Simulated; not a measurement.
# Os2Ge3, r2SCAN: a self-consistent calculation at fixed positions

Program: an electronic-structure code (development build), plane waves with its own PAW datasets. The cell is a crystal's, with a point defect. It was generated, and needn't be a real material.

## Input

Lengths are in Å, energies in eV and positions fractional. Keys for the starting density, mixing and convergence are left out.

```yaml
crystal:
  lattice:
    - [0.030285, 4.631092, -0.064067]
    - [0.091743, -2.374659, 4.47805]
    - [4.127261, 2.341876, 0.068681]
  atoms:
    - { symbol: Os, position: [0.011253, 0.010989, 0.99138] }
    - { symbol: Os, position: [0.253762, 0.49815, 0.513214] }
    - { symbol: Ge, position: [0.646709, 0.982368, 0.640334] }
    - { symbol: Ge, position: [0.316845, 0.005775, 0.336218] }
    - { symbol: Ge, position: [0.587447, 0.493159, 0.821473] }
kpoints:
  mp_grid: { grid: [5, 4, 5], shift: [0.0, 0.5, 0.5] }
magnetization:
  spin_polarized: false
scf:
  occupations: { method: fermi_dirac }
  lower_state_search: "off"
hamiltonian:
  pseudopotentials: { kind: paw }
  xc: r2scan
basis:
  ecutwfc: 500
```

## Result

- Free energy: -35702.0549 eV per cell, -7140.4110 eV per atom (its zero depends on the PAW datasets)
- Energy extrapolated to zero smearing: -35702.0491 eV per cell
- Valence electrons: 74
- k-points at the start of the run: 50
- Spin: not polarised

Electrons near each atom are the smooth valence density's integral over a sphere (radii in Å: Os 1.40, Ge 1.40). The spheres may overlap, only waves up to 11 Å⁻¹ are summed, and the values aren't ionic charges.

| Atom | Electrons |
|---|---|
| Os 1 | 14.87 |
| Os 2 | 14.87 |
| Ge 3 | 13.42 |
| Ge 4 | 13.18 |
| Ge 5 | 13.18 |

Long-wave Fourier components of the smooth valence density, as its integral over the cell times exp(-iG·r), in electrons:

| h k l | d, Å | Re | Im |
|---|---|---|---|
| 0 1 0 | 4.441 | 11.3 | -0.64 |
| 0 0 1 | 4.108 | -7.94 | 10.7 |
| 1 -1 0 | 3.722 | 10.7 | 4.16 |
| 1 -1 1 | 3.691 | 8.70 | -6.35 |
| 1 0 1 | 3.691 | -5.43 | 3.19 |
| 1 0 0 | 3.591 | -9.25 | -7.15 |
| 0 1 1 | 3.092 | 2.49 | -11.2 |
| 0 1 -1 | 2.945 | 3.42 | 8.44 |
| 1 -2 0 | 2.438 | -6.44 | -1.78 |
| 1 -2 1 | 2.392 | -8.58 | 2.69 |
| 1 1 1 | 2.392 | 7.42 | -3.92 |
| 1 1 0 | 2.329 | 4.48 | 0.27 |
| 2 -1 1 | 2.315 | 7.61 | 5.24 |
| 1 0 2 | 2.308 | 21.7 | -10.1 |

This state isn't known to be the ground state.
